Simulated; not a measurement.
# Cu2Si2Cr2, a composed functional: a self-consistent calculation at fixed positions

Program: an electronic-structure code (development build), plane waves with its own PAW datasets. The cell is a known structure type with other elements put in, at an estimated volume. It was generated, and needn't be a real material.

## Input

Lengths are in Å, energies in eV and positions fractional. Keys for the starting density, mixing and convergence are left out.

```yaml
crystal:
  lattice:
    - [3.66145, 0.0, 0.0]
    - [-1.830725, 3.170912, 0.0]
    - [0.0, 0.0, 6.709596]
  atoms:
    - { symbol: Cu, position: [0.3333, 0.6667, 0.25] }
    - { symbol: Cu, position: [0.6666, 0.3333, 0.75] }
    - { symbol: Si, position: [0.3333, 0.6667, 0.75] }
    - { symbol: Si, position: [0.6666, 0.3333, 0.25] }
    - { symbol: Cr, position: [0.0, 0.0, 0.0] }
    - { symbol: Cr, position: [0.0, 0.0, 0.5] }
kpoints:
  mp_grid: { grid: [3, 3, 2], shift: [0, 0, 0] }
magnetization:
  spin_polarized: false
scf:
  occupations: { method: gaussian, width: 0.2809 }
hamiltonian:
  pseudopotentials: { kind: paw }
  xc: { exchange: pbe, correlation: pbe, exx: { coeff: 0.219 } }
basis:
  ecutwfc: 420
```

## Result

The hybrid ran on the mesh above. Its free energy and density were then corrected to a 6×6×3 mesh, by adding the change that a PBE run showed between the two meshes.

- Free energy: -21270.9044 eV per cell, -3545.1507 eV per atom (its zero depends on the PAW datasets)
- Valence electrons: 74
- k-points at the start of the run: 8
- Spin: not polarised

Electrons near each atom are the smooth valence density's integral over a sphere (radii in Å: Cu 1.40, Si 1.40, Cr 1.40). The spheres may overlap, only waves up to 11 Å⁻¹ are summed, and the values aren't ionic charges.

| Atom | Electrons |
|---|---|
| Cu 1 | 19.46 |
| Cu 2 | 19.46 |
| Si 3 | 4.12 |
| Si 4 | 4.12 |
| Cr 5 | 13.29 |
| Cr 6 | 13.29 |

Long-wave Fourier components of the smooth valence density, as its integral over the cell times exp(-iG·r), in electrons:

| h k l | d, Å | Re | Im |
|---|---|---|---|
| 0 0 2 | 3.355 | -13.3 | 0.00 |
| 0 1 0 | 3.171 | 3.16 | 0.00 |
| 1 0 0 | 3.171 | 3.15 | -0.01 |
| 1 -1 0 | 3.171 | 3.15 | -0.01 |
| 0 1 1 | 2.867 | 23.2 | 0.00 |
| 0 1 -1 | 2.867 | -23.2 | 0.00 |
| 1 0 1 | 2.867 | -23.2 | -0.01 |
| 1 0 -1 | 2.867 | 23.2 | 0.01 |
| 1 -1 1 | 2.867 | 23.2 | 0.01 |
| 1 -1 -1 | 2.867 | -23.2 | -0.01 |
| 0 1 2 | 2.304 | 28.0 | 0.00 |
| 0 1 -2 | 2.304 | 28.0 | 0.00 |
| 1 0 2 | 2.304 | 28.0 | 0.00 |
| 1 0 -2 | 2.304 | 28.0 | 0.00 |

This state isn't known to be the ground state.
